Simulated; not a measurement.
# Al2Mg4F2, a composed functional: a self-consistent calculation at fixed positions

Program: an electronic-structure code (development build), plane waves with its own PAW datasets. The cell is a known structure type with other elements put in, then strained and with its atoms displaced. It was generated, and needn't be a real material.

## Input

Lengths are in Å, energies in eV and positions fractional. Keys for the starting density, mixing and convergence are left out.

```yaml
crystal:
  lattice:
    - [0.015674, 4.397424, -0.062263]
    - [4.443215, 0.015674, -0.019157]
    - [2.252423, 2.281233, -5.413722]
  atoms:
    - { symbol: Al, position: [0.499873, 0.485557, 0.99677] }
    - { symbol: Al, position: [0.227448, 0.739029, 0.525076] }
    - { symbol: Mg, position: [0.172843, 0.148193, 0.669313] }
    - { symbol: Mg, position: [0.895611, 0.402991, 0.186991] }
    - { symbol: Mg, position: [0.587049, 0.07539, 0.812519] }
    - { symbol: Mg, position: [0.822977, 0.822441, 0.334019] }
    - { symbol: F, position: [0.99789, 0.019319, 0.991957] }
    - { symbol: F, position: [0.744757, 0.226705, 0.513024] }
kpoints:
  mp_grid: { grid: [5, 5, 4], shift: [0.5, 0.5, 0.5] }
magnetization:
  spin_polarized: false
scf:
  occupations: { method: fermi_dirac }
  lower_state_search: "off"
hamiltonian:
  pseudopotentials: { kind: paw }
  xc: { exchange: r2scan, correlation: pbe }
basis:
  ecutwfc: 500
```

## Result

- Free energy: -10397.5096 eV per cell, -1299.6887 eV per atom (its zero depends on the PAW datasets)
- Energy extrapolated to zero smearing: -10397.4632 eV per cell
- Valence electrons: 60
- k-points at the start of the run: 50
- Spin: not polarised

Electrons near each atom are the smooth valence density's integral over a sphere (radii in Å: Al 1.40, Mg 1.40, F 0.96). The spheres may overlap, only waves up to 11 Å⁻¹ are summed, and the values aren't ionic charges.

| Atom | Electrons |
|---|---|
| Al 1 | 2.34 |
| Al 2 | 2.42 |
| Mg 3 | 10.10 |
| Mg 4 | 9.95 |
| Mg 5 | 10.63 |
| Mg 6 | 9.69 |
| F 7 | 6.90 |
| F 8 | 6.98 |

Long-wave Fourier components of the smooth valence density, as its integral over the cell times exp(-iG·r), in electrons:

| h k l | d, Å | Re | Im |
|---|---|---|---|
| 0 0 1 | 5.371 | -1.88 | 1.31 |
| 0 1 1 | 4.118 | 11.3 | 14.2 |
| 1 0 1 | 4.109 | 13.7 | -12.9 |
| 0 1 0 | 4.093 | 14.3 | -12.9 |
| 1 0 0 | 4.029 | 11.4 | 13.8 |
| 1 1 1 | 3.136 | 0.05 | -1.20 |
| 1 -1 0 | 3.114 | -0.08 | 0.29 |
| 1 0 2 | 2.815 | -7.47 | -8.00 |
| 0 1 2 | 2.800 | -9.74 | 7.31 |
| 0 1 -1 | 2.777 | -8.99 | -11.1 |
| 1 1 2 | 2.739 | -0.06 | -1.08 |
| 1 0 -1 | 2.739 | -8.84 | 7.91 |
| 1 -1 1 | 2.711 | -0.93 | 0.49 |
| 0 0 2 | 2.686 | -5.48 | -0.32 |

This state isn't known to be the ground state.
